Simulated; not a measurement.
# DyC2Ni, r2SCAN: a self-consistent calculation at fixed positions

Program: an electronic-structure code (development build), plane waves with its own PAW datasets. The cell is strained, with displaced atoms. It was generated, and needn't be a real material.

## Input

Lengths are in Å, energies in eV and positions fractional. Keys for the starting density, mixing and convergence are left out.

```yaml
crystal:
  lattice:
    - [-3.457016, -0.008819, 0.004881]
    - [-0.009708, -2.16692, 2.986131]
    - [0.001439, 2.199629, 3.010534]
  atoms:
    - { symbol: Dy, position: [0.988436, 0.002516, 0.99729] }
    - { symbol: C, position: [0.502893, 0.146807, 0.459589] }
    - { symbol: C, position: [0.502803, 0.439655, 0.148161] }
    - { symbol: Ni, position: [0.51872, 0.612658, 0.623543] }
kpoints:
  mp_grid: { grid: [5, 5, 5], shift: [0.0, 0.0, 0.0] }
magnetization:
  spin_polarized: false
scf:
  occupations: { method: tetrahedron }
hamiltonian:
  pseudopotentials: { kind: paw }
  xc: r2scan
basis:
  ecutwfc: 500
```

## Result

- Free energy: -16963.1978 eV per cell, -4240.7994 eV per atom (its zero depends on the PAW datasets)
- Valence electrons: 46
- k-points at the start of the run: 63
- Spin: not polarised

Electrons near each atom are the smooth valence density's integral over a sphere (radii in Å: Dy 1.40, C 1.06, Ni 1.38). The spheres may overlap, only waves up to 11 Å⁻¹ are summed, and the values aren't ionic charges.

| Atom | Electrons |
|---|---|
| Dy 1 | 18.02 |
| C 2 | 4.43 |
| C 3 | 4.42 |
| Ni 4 | 18.69 |

Long-wave Fourier components of the smooth valence density, as its integral over the cell times exp(-iG·r), in electrons:

| h k l | d, Å | Re | Im |
|---|---|---|---|
| 0 0 1 | 3.548 | 2.63 | 7.67 |
| 0 1 0 | 3.511 | 2.04 | 6.13 |
| 1 0 0 | 3.457 | -5.92 | 2.83 |
| 0 1 1 | 2.998 | 9.87 | -10.9 |
| 1 0 -1 | 2.479 | 21.1 | 6.15 |
| 1 0 1 | 2.473 | 19.1 | -6.64 |
| 1 1 0 | 2.471 | 19.7 | -6.22 |
| 1 -1 0 | 2.456 | 21.3 | 5.58 |
| 1 1 1 | 2.268 | 12.9 | 10.4 |
| 1 -1 -1 | 2.262 | 10.2 | -8.77 |
| 0 1 -1 | 2.183 | 19.7 | 0.39 |
| 1 1 -1 | 1.850 | -1.30 | 0.81 |
| 1 -1 1 | 1.842 | -1.21 | 2.55 |
| 0 1 2 | 1.825 | 14.5 | 8.19 |

This state isn't known to be the ground state.
